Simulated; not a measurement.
# Bi4La2, PBE: a self-consistent calculation at fixed positions

Program: an electronic-structure code (development build), plane waves with its own PAW datasets. The cell is a known structure type with other elements put in, at an estimated volume. It was generated, and needn't be a real material.

## Input

Lengths are in Å, energies in eV and positions fractional. Keys for the starting density, mixing and convergence are left out.

```yaml
crystal:
  lattice:
    - [4.559231, 0.0, 0.0]
    - [0.0, 4.559231, 0.0]
    - [0.0, 0.0, 9.437162]
  atoms:
    - { symbol: Bi, position: [0.0, 0.0, 0.0] }
    - { symbol: Bi, position: [0.5, 0.5, 0.0] }
    - { symbol: Bi, position: [0.5, 0.0, 0.63] }
    - { symbol: Bi, position: [0.0, 0.5, 0.37] }
    - { symbol: La, position: [0.5, 0.0, 0.28] }
    - { symbol: La, position: [0.0, 0.5, 0.72] }
kpoints:
  mp_grid: { grid: [4, 4, 2], shift: [0.0, 0.0, 0.0] }
magnetization:
  spin_polarized: false
scf:
  occupations: { method: fermi_dirac }
  lower_state_search: "off"
hamiltonian:
  pseudopotentials: { kind: paw }
  xc: pbe
basis:
  ecutwfc: 420
```

## Result

- Free energy: -62090.2424 eV per cell, -10348.3737 eV per atom (its zero depends on the PAW datasets)
- Energy extrapolated to zero smearing: -62090.1446 eV per cell
- Valence electrons: 82
- k-points at the start of the run: 12
- Spin: not polarised

Electrons near each atom are the smooth valence density's integral over a sphere (radii in Å: Bi 1.40, La 1.40). The spheres may overlap, only waves up to 11 Å⁻¹ are summed, and the values aren't ionic charges.

| Atom | Electrons |
|---|---|
| Bi 1 | 12.87 |
| Bi 2 | 12.87 |
| Bi 3 | 12.92 |
| Bi 4 | 12.92 |
| La 5 | 8.22 |
| La 6 | 8.22 |

Long-wave Fourier components of the smooth valence density, as the integral over the cell of the density times exp(-iG·r), in electrons:

| h k l | d, Å | Re | Im |
|---|---|---|---|
| 0 0 1 | 9.437 | 5.07 | 0.00 |
| 0 0 2 | 4.719 | 8.14 | 0.00 |
| 0 1 1 | 4.105 | 0.00 | 3.25 |
| 0 1 -1 | 4.105 | 0.00 | -3.25 |
| 1 0 1 | 4.105 | 0.00 | -3.25 |
| 1 0 -1 | 4.105 | 0.00 | 3.25 |
| 0 1 2 | 3.279 | 0.00 | -13.9 |
| 0 1 -2 | 3.279 | 0.00 | 13.9 |
| 1 0 2 | 3.279 | 0.00 | 13.9 |
| 1 0 -2 | 3.279 | 0.00 | -13.9 |
| 1 1 0 | 3.224 | -8.84 | 0.00 |
| 1 -1 0 | 3.224 | -8.84 | 0.00 |
| 0 0 3 | 3.146 | 33.8 | 0.00 |
| 1 1 1 | 3.051 | 28.6 | 0.00 |

This state isn't known to be the ground state.
